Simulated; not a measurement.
# Ni2Ga3Nd2Sn, a composed functional: a self-consistent calculation at fixed positions

Program: an electronic-structure code (development build), plane waves with its own PAW datasets. The cell is a crystal's, with a point defect. It was generated, and needn't be a real material.

## Input

Lengths are in Å, energies in eV and positions fractional. Keys for the starting density, mixing and convergence are left out.

```yaml
crystal:
  lattice:
    - [4.360329, 0.015237, 0.054427]
    - [2.148244, -8.982685, -0.070286]
    - [-0.053661, -0.045885, -4.233243]
  atoms:
    - { symbol: Ni, position: [0.447478, 0.17109, 0.490849] }
    - { symbol: Ni, position: [0.619349, 0.835303, 0.480065] }
    - { symbol: Ga, position: [0.027887, 0.994372, 0.549696] }
    - { symbol: Nd, position: [0.180414, 0.707759, 0.005685] }
    - { symbol: Nd, position: [0.845888, 0.288943, 0.021102] }
    - { symbol: Sn, position: [0.278821, 0.423092, 0.489215] }
    - { symbol: Ga, position: [0.747511, 0.565831, 0.460087] }
    - { symbol: Ga, position: [0.511153, 0.995965, 0.005428] }
kpoints:
  mp_grid: { grid: [4, 2, 4], shift: [0.0, 0.0, 0.5] }
magnetization:
  spin_polarized: false
scf:
  occupations: { method: fermi_dirac }
  lower_state_search: "off"
hamiltonian:
  pseudopotentials: { kind: paw }
  xc: { exchange: { pbe: 0.57, slater: 0.43 }, correlation: pbe }
basis:
  ecutwfc: 420
```

## Result

- Free energy: -43183.0412 eV per cell, -5397.8802 eV per atom (its zero depends on the PAW datasets)
- Energy extrapolated to zero smearing: -43182.3796 eV per cell
- Valence electrons: 117
- k-points at the start of the run: 16
- Spin: not polarised

Electrons near each atom are the smooth valence density's integral over a sphere (radii in Å: Ni 1.38, Ga 1.40, Nd 1.40, Sn 1.40). The spheres may overlap, only waves up to 11 Å⁻¹ are summed, and the values aren't ionic charges.

| Atom | Electrons |
|---|---|
| Ni 1 | 17.71 |
| Ni 2 | 17.56 |
| Ga 3 | 11.95 |
| Nd 4 | 11.45 |
| Nd 5 | 11.47 |
| Sn 6 | 12.66 |
| Ga 7 | 12.29 |
| Ga 8 | 12.00 |

Long-wave Fourier components of the smooth valence density, as its integral over the cell times exp(-iG·r), in electrons:

| h k l | d, Å | Re | Im |
|---|---|---|---|
| 0 1 0 | 8.989 | 12.6 | -0.74 |
| 0 2 0 | 4.494 | 2.05 | 2.45 |
| 1 0 0 | 4.243 | -19.2 | 4.12 |
| 0 0 1 | 4.231 | -32.7 | -4.86 |
| 1 1 0 | 4.230 | -20.6 | 4.32 |
| 0 1 1 | 3.861 | -0.14 | 5.60 |
| 0 1 -1 | 3.797 | -1.50 | -3.81 |
| 1 -1 0 | 3.536 | -4.61 | -1.55 |
| 1 2 0 | 3.514 | 0.41 | 0.23 |
| 0 2 1 | 3.115 | -8.22 | 1.68 |
| 0 2 -1 | 3.048 | -7.40 | -4.02 |
| 1 0 -1 | 3.041 | 9.59 | -8.65 |
| 1 1 -1 | 3.021 | 22.0 | -9.75 |
| 0 3 0 | 2.996 | -4.14 | 4.11 |

This state isn't known to be the ground state.
